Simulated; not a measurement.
# MnI2, a composed functional: a self-consistent calculation at fixed positions

Program: an electronic-structure code (development build), plane waves with its own PAW datasets. The cell matches entry 9009110 of the Crystallography Open Database, at 1.006 times its volume per atom.

## Input

Lengths are in Å, energies in eV and positions fractional. Keys for the starting density, mixing and convergence are left out.

```yaml
crystal:
  lattice:
    - [4.1682139, 0.0, 0.0]
    - [-2.08410695, 3.60978346, 0.0]
    - [0.0, 0.0, 6.83346606]
  atoms:
    - { symbol: Mn, position: [0.0, 0.0, 0.0] }
    - { symbol: I, position: [0.33333, 0.66667, 0.25] }
    - { symbol: I, position: [0.66667, 0.33333, 0.75] }
kpoints:
  mp_grid: { grid: [5, 5, 3], shift: [0.0, 0.0, 0.5] }
magnetization:
  spin_polarized: false
scf:
  occupations: { method: fermi_dirac, width: 0.0471 }
  lower_state_search: "off"
hamiltonian:
  pseudopotentials: { kind: paw }
  xc:
    exchange: { pbe: { weight: 1.0, kappa: 1.041, mu: 0.1638 } }
    correlation: pbe
basis:
  ecutwfc: 420
```

## Result

- Free energy: -18805.7003 eV per cell, -6268.5668 eV per atom (its zero depends on the PAW datasets)
- Energy extrapolated to zero smearing: -18805.6528 eV per cell
- Valence electrons: 49
- k-points at the start of the run: 12
- Spin: not polarised

Electrons near each atom are the smooth valence density's integral over a sphere (radii in Å: Mn 1.40, I 1.40). The spheres may overlap, only waves up to 11 Å⁻¹ are summed, and the values aren't ionic charges.

| Atom | Electrons |
|---|---|
| Mn 1 | 13.89 |
| I 2 | 15.01 |
| I 3 | 15.01 |

Long-wave Fourier components of the smooth valence density, as its integral over the cell times exp(-iG·r), in electrons:

| h k l | d, Å | Re | Im |
|---|---|---|---|
| 0 0 1 | 6.833 | 13.8 | 0.00 |
| 1 0 0 | 3.610 | -0.19 | 0.00 |
| 1 -1 0 | 3.610 | -0.19 | 0.00 |
| 0 1 0 | 3.610 | -0.19 | 0.00 |
| 0 0 2 | 3.417 | -11.2 | 0.00 |
| 0 1 1 | 3.192 | 29.0 | 0.00 |
| 0 1 -1 | 3.192 | -7.68 | 0.00 |
| 1 0 1 | 3.192 | -7.68 | 0.00 |
| 1 0 -1 | 3.192 | 29.0 | 0.00 |
| 1 -1 1 | 3.192 | 29.0 | 0.00 |
| 1 -1 -1 | 3.192 | -7.68 | 0.00 |
| 1 0 2 | 2.481 | 17.5 | 0.00 |
| 1 0 -2 | 2.481 | 17.4 | 0.00 |
| 1 -1 2 | 2.481 | 17.4 | 0.00 |

This state isn't known to be the ground state.
